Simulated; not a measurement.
# C15B, r2SCAN: a self-consistent calculation at fixed positions

Program: an electronic-structure code (development build), plane waves with its own PAW datasets. The cell is a crystal's, with a point defect. It was generated, and needn't be a real material.

## Input

Lengths are in Å, energies in eV and positions fractional. Keys for the starting density, mixing and convergence are left out.

```yaml
crystal:
  lattice:
    - [0.0, 3.56171123, 3.56171123]
    - [3.56171123, 0.0, 3.56171123]
    - [3.56171123, 3.56171123, 0.0]
  atoms:
    - { symbol: C, position: [0.0, 0.0, 0.0] }
    - { symbol: C, position: [0.0, 0.0, 0.5] }
    - { symbol: C, position: [0.0, 0.5, 0.0] }
    - { symbol: C, position: [0.001969255, 0.499343582, 0.499343582] }
    - { symbol: C, position: [0.5, 0.0, 0.0] }
    - { symbol: C, position: [0.499343582, 0.001969255, 0.499343582] }
    - { symbol: C, position: [0.499343582, 0.499343582, 0.001969255] }
    - { symbol: C, position: [0.499343582, 0.499343582, 0.499343582] }
    - { symbol: C, position: [0.125, 0.125, 0.125] }
    - { symbol: C, position: [0.125, 0.125, 0.625] }
    - { symbol: C, position: [0.125, 0.625, 0.125] }
    - { symbol: C, position: [0.125, 0.625, 0.625] }
    - { symbol: C, position: [0.625, 0.125, 0.125] }
    - { symbol: C, position: [0.625, 0.125, 0.625] }
    - { symbol: C, position: [0.625, 0.625, 0.125] }
    - { symbol: B, position: [0.625, 0.625, 0.625], spin: 1.0 }
kpoints:
  mp_grid: { grid: [5, 5, 5], shift: [0.0, 0.0, 0.0] }
magnetization:
  spin_polarized: true
scf:
  occupations: { method: fermi_dirac, width: 0.0408 }
hamiltonian:
  pseudopotentials: { kind: paw }
  xc: r2scan
basis:
  ecutwfc: 500
```

## Result

- Free energy: -3928.5410 eV per cell, -245.5338 eV per atom (its zero depends on the PAW datasets)
- Energy extrapolated to zero smearing: -3928.5295 eV per cell
- Valence electrons: 63
- k-points at the start of the run: 10
- Spin: collinear, with every site's spin moment under 0.01 μB

Electrons near each atom are the smooth valence density's integral over a sphere (radii in Å: C 1.06, B 1.15). The spheres may overlap, only waves up to 11 Å⁻¹ are summed, and the values aren't ionic charges.

| Atom | Electrons |
|---|---|
| C 1 | 4.71 |
| C 2 | 4.71 |
| C 3 | 4.71 |
| C 4 | 4.72 |
| C 5 | 4.71 |
| C 6 | 4.72 |
| C 7 | 4.72 |
| C 8 | 4.72 |
| C 9 | 4.71 |
| C 10 | 4.71 |
| C 11 | 4.71 |
| C 12 | 4.71 |
| C 13 | 4.71 |
| C 14 | 4.71 |
| C 15 | 4.71 |
| B 16 | 4.49 |

Long-wave Fourier components of the smooth valence density, as its integral over the cell times exp(-iG·r), in electrons:

| h k l | d, Å | Re | Im |
|---|---|---|---|
| 0 1 0 | 4.113 | 0.53 | -0.67 |
| 1 0 0 | 4.113 | 0.53 | -0.67 |
| 1 1 1 | 4.113 | -0.53 | -0.67 |
| 0 0 1 | 4.113 | 0.53 | -0.67 |
| 1 1 0 | 3.562 | 0.00 | 0.91 |
| 0 1 1 | 3.562 | 0.00 | 0.91 |
| 1 0 1 | 3.562 | 0.00 | 0.91 |
| 0 1 -1 | 2.518 | -0.71 | 0.00 |
| 1 0 -1 | 2.518 | -0.71 | 0.00 |
| 1 -1 0 | 2.518 | -0.71 | 0.00 |
| 1 2 1 | 2.518 | 0.71 | 0.00 |
| 2 1 1 | 2.518 | 0.71 | 0.00 |
| 1 1 2 | 2.518 | 0.71 | 0.00 |
| 0 2 1 | 2.148 | -0.51 | -0.50 |

This state isn't known to be the ground state.
